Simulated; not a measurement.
# Li2Mn2N2Dy8, a composed functional: a self-consistent calculation at fixed positions

Program: an electronic-structure code (development build), plane waves with its own PAW datasets. The cell is a known structure type with other elements put in, at an estimated volume. It was generated, and needn't be a real material.

## Input

Lengths are in Å, energies in eV and positions fractional. Keys for the starting density, mixing and convergence are left out.

```yaml
crystal:
  lattice:
    - [3.707497, 5.622865, 0.0]
    - [3.707497, -5.622865, 0.0]
    - [0.0, 0.0, -8.185437]
  atoms:
    - { symbol: Li, position: [0.6637, 0.3363, 0.75] }
    - { symbol: Li, position: [0.3363, 0.6637, 0.25] }
    - { symbol: Mn, position: [0.0, 0.0, 0.0] }
    - { symbol: Mn, position: [0.0, 0.0, 0.5] }
    - { symbol: "N", position: [0.35663, 0.64337, 0.75] }
    - { symbol: "N", position: [0.64337, 0.35663, 0.25] }
    - { symbol: Dy, position: [0.72025, 0.76075, 0.75] }
    - { symbol: Dy, position: [0.27975, 0.23925, 0.25] }
    - { symbol: Dy, position: [0.76075, 0.72025, 0.25] }
    - { symbol: Dy, position: [0.23925, 0.27975, 0.75] }
    - { symbol: Dy, position: [0.246, 0.754, 0.96772] }
    - { symbol: Dy, position: [0.754, 0.246, 0.46772] }
    - { symbol: Dy, position: [0.754, 0.246, 0.03228] }
    - { symbol: Dy, position: [0.246, 0.754, 0.53228] }
kpoints:
  mp_grid: { grid: [3, 3, 3], shift: [0.5, 0.5, 0.5] }
magnetization:
  spin_polarized: false
scf:
  occupations: { method: methfessel_paxton, width: 0.0949 }
hamiltonian:
  pseudopotentials: { kind: paw }
  xc: { exchange: r2scan, correlation: pbe }
basis:
  ecutwfc: 500
```

## Result

- Free energy: -93876.8013 eV per cell, -6705.4858 eV per atom (its zero depends on the PAW datasets)
- Energy extrapolated to zero smearing: -93876.7878 eV per cell
- Valence electrons: 206
- k-points at the start of the run: 14 (the crystal's symmetry wasn't imposed)
- Spin: not polarised

Electrons near each atom are the smooth valence density's integral over a sphere (radii in Å: Li 1.40, Mn 1.40, N 1.02, Dy 1.40). The spheres may overlap, only waves up to 11 Å⁻¹ are summed, and the values aren't ionic charges.

| Atom | Electrons |
|---|---|
| Li 1 | 2.88 |
| Li 2 | 2.88 |
| Mn 3 | 14.47 |
| Mn 4 | 14.47 |
| N 5 | 5.00 |
| N 6 | 5.00 |
| Dy 7 | 17.86 |
| Dy 8 | 17.86 |
| Dy 9 | 17.86 |
| Dy 10 | 17.86 |
| Dy 11 | 17.91 |
| Dy 12 | 17.91 |
| Dy 13 | 17.91 |
| Dy 14 | 17.91 |

Long-wave Fourier components of the smooth valence density, as its integral over the cell times exp(-iG·r), in electrons:

| h k l | d, Å | Re | Im |
|---|---|---|---|
| 0 1 0 | 6.190 | 16.7 | 0.00 |
| 1 0 0 | 6.190 | 16.7 | 0.00 |
| 1 -1 0 | 5.623 | 20.5 | 0.00 |
| 0 1 1 | 4.937 | -16.6 | 0.01 |
| 0 1 -1 | 4.937 | 16.6 | 0.01 |
| 1 0 1 | 4.937 | 16.6 | -0.01 |
| 1 0 -1 | 4.937 | -16.6 | -0.01 |
| 1 -1 1 | 4.635 | -19.9 | 0.00 |
| 1 -1 -1 | 4.635 | 19.9 | 0.00 |
| 0 0 2 | 4.093 | 6.69 | -0.05 |
| 1 1 0 | 3.708 | 36.1 | 0.00 |
| 0 1 2 | 3.414 | 33.7 | 0.02 |
| 0 1 -2 | 3.414 | 33.7 | -0.02 |
| 1 0 2 | 3.414 | 33.7 | 0.02 |

This state isn't known to be the ground state.
